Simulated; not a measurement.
# Ag2Nb2Si2, LDA with spin-orbit coupling: a self-consistent calculation at fixed positions

Program: an electronic-structure code (development build), plane waves with its own PAW datasets. The cell is a known structure type with other elements put in, at an estimated volume. It was generated, and needn't be a real material.

## Input

Lengths are in Å, energies in eV and positions fractional. Keys for the starting density, mixing and convergence are left out.

```yaml
crystal:
  lattice:
    - [4.172703, 0.0, 0.0]
    - [-2.086351, 3.613668, 0.0]
    - [0.0, 0.0, 6.739529]
  atoms:
    - { symbol: Ag, position: [0.0, 0.0, 0.5] }
    - { symbol: Nb, position: [0.6667, 0.3333, 0.2158], spin: 1, spin_axis: [0.0, 0.0, 1.0] }
    - { symbol: Nb, position: [0.6666, 0.3333, 0.7842], spin: 1, spin_axis: [0.0, 0.0, 1.0] }
    - { symbol: Ag, position: [0.0, 0.0, 0.0] }
    - { symbol: Si, position: [0.3333, 0.6667, 0.297] }
    - { symbol: Si, position: [0.3334, 0.6667, 0.703] }
kpoints:
  mp_grid: { grid: [5, 5, 3], shift: [0.0, 0.0, 0.0] }
magnetization:
  noncollinear: true
  spin_orbit: true
scf:
  occupations: { method: fermi_dirac, width: 0.0113 }
hamiltonian:
  pseudopotentials: { kind: paw_fr }
  xc: lda
basis:
  ecutwfc: 420
```

## Result

- Free energy: -25022.9526 eV per cell, -4170.4921 eV per atom (its zero depends on the PAW datasets)
- Energy extrapolated to zero smearing: -25022.9514 eV per cell
- Valence electrons: 72
- k-points at the start of the run: 45
- Spin: spinor wavefunctions, with every site's spin moment under 0.01 μB

Electrons near each atom are the smooth valence density's integral over a sphere (radii in Å: Ag 1.40, Nb 1.40, Si 1.40). The spheres may overlap, only waves up to 11 Å⁻¹ are summed, and the values aren't ionic charges.

| Atom | Electrons |
|---|---|
| Ag 1 | 18.21 |
| Nb 2 | 11.56 |
| Nb 3 | 11.56 |
| Ag 4 | 18.27 |
| Si 5 | 3.66 |
| Si 6 | 3.66 |

Long-wave Fourier components of the smooth valence density, as its integral over the cell times exp(-iG·r), in electrons:

| h k l | d, Å | Re | Im |
|---|---|---|---|
| 0 0 1 | 6.739 | 3.04 | 0.00 |
| 0 1 0 | 3.614 | 18.5 | -11.2 |
| 1 0 0 | 3.614 | 18.5 | 11.2 |
| 1 -1 0 | 3.614 | 18.5 | -11.2 |
| 0 0 2 | 3.370 | 10.8 | 0.00 |
| 0 1 1 | 3.185 | -1.21 | -3.32 |
| 0 1 -1 | 3.185 | -1.21 | -3.32 |
| 1 0 1 | 3.185 | -1.21 | 3.31 |
| 1 0 -1 | 3.185 | -1.21 | 3.32 |
| 1 -1 1 | 3.185 | -1.21 | -3.31 |
| 1 -1 -1 | 3.185 | -1.21 | -3.32 |
| 0 1 2 | 2.465 | 26.5 | 7.47 |
| 0 1 -2 | 2.465 | 26.5 | 7.47 |
| 1 0 2 | 2.465 | 26.5 | -7.47 |

This state isn't known to be the ground state.
